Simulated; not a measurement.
# C2InTaO6, r2SCAN: a self-consistent calculation at fixed positions

Program: an electronic-structure code (development build), plane waves with its own PAW datasets. The cell is a known structure type with other elements put in, at an estimated volume. It was generated, and needn't be a real material.

## Input

Lengths are in Å, energies in eV and positions fractional. Keys for the starting density, mixing and convergence are left out.

```yaml
crystal:
  lattice:
    - [-2.559589, 2.553744, 3.606271]
    - [2.548253, -2.553744, 3.606271]
    - [2.559589, 2.553744, -3.606271]
  atoms:
    - { symbol: C, position: [0.249, 0.751, 0.502] }
    - { symbol: C, position: [0.751, 0.249, 0.498] }
    - { symbol: In, position: [0.0, 0.0, 0.0] }
    - { symbol: Ta, position: [0.5, 0.5, 0.0] }
    - { symbol: O, position: [0.251, 0.288, 0.037] }
    - { symbol: O, position: [0.749, 0.712, 0.963] }
    - { symbol: O, position: [0.2023, 0.2323, 0.502] }
    - { symbol: O, position: [0.2697, 0.7677, 0.97] }
    - { symbol: O, position: [0.7977, 0.7677, 0.498] }
    - { symbol: O, position: [0.7303, 0.2323, 0.03] }
kpoints:
  mp_grid: { grid: [4, 4, 5], shift: [0.5, 0.0, 0.5] }
magnetization:
  spin_polarized: false
scf:
  occupations: { method: fermi_dirac }
  lower_state_search: "off"
hamiltonian:
  pseudopotentials: { kind: paw }
  xc: r2scan
basis:
  ecutwfc: 500
```

## Result

- Free energy: -19446.2625 eV per cell, -1944.6262 eV per atom (its zero depends on the PAW datasets)
- Energy extrapolated to zero smearing: -19446.1883 eV per cell
- Valence electrons: 70
- k-points at the start of the run: 40
- Spin: not polarised

Electrons near each atom are the smooth valence density's integral over a sphere (radii in Å: C 1.06, In 1.40, Ta 1.40, O 0.95). The spheres may overlap, only waves up to 11 Å⁻¹ are summed, and the values aren't ionic charges.

| Atom | Electrons |
|---|---|
| C 1 | 2.76 |
| C 2 | 2.76 |
| In 3 | 14.18 |
| Ta 4 | 13.83 |
| O 5 | 5.93 |
| O 6 | 5.93 |
| O 7 | 5.91 |
| O 8 | 5.91 |
| O 9 | 5.91 |
| O 10 | 5.91 |

Long-wave Fourier components of the smooth valence density, as its integral over the cell times exp(-iG·r), in electrons:

| h k l | d, Å | Re | Im |
|---|---|---|---|
| 1 0 -1 | 4.171 | -3.43 | 0.00 |
| 0 1 -1 | 4.168 | 2.48 | 0.00 |
| 1 0 0 | 4.168 | 2.48 | 0.00 |
| 0 1 0 | 4.165 | 0.61 | 0.00 |
| 0 0 1 | 3.612 | 21.1 | 0.00 |
| 1 -1 0 | 3.612 | 21.1 | 0.00 |
| 1 1 -1 | 3.606 | 19.7 | 0.00 |
| 1 -1 -1 | 2.554 | 6.47 | 0.00 |
| 1 -1 1 | 2.554 | 7.20 | 0.00 |
| 1 1 -2 | 2.553 | 6.48 | 0.00 |
| 2 0 -1 | 2.553 | 6.48 | 0.00 |
| 0 2 -1 | 2.550 | 7.59 | 0.00 |
| 1 1 0 | 2.550 | 7.59 | 0.00 |
| 1 0 -2 | 2.179 | 3.28 | 0.00 |

This state isn't known to be the ground state.
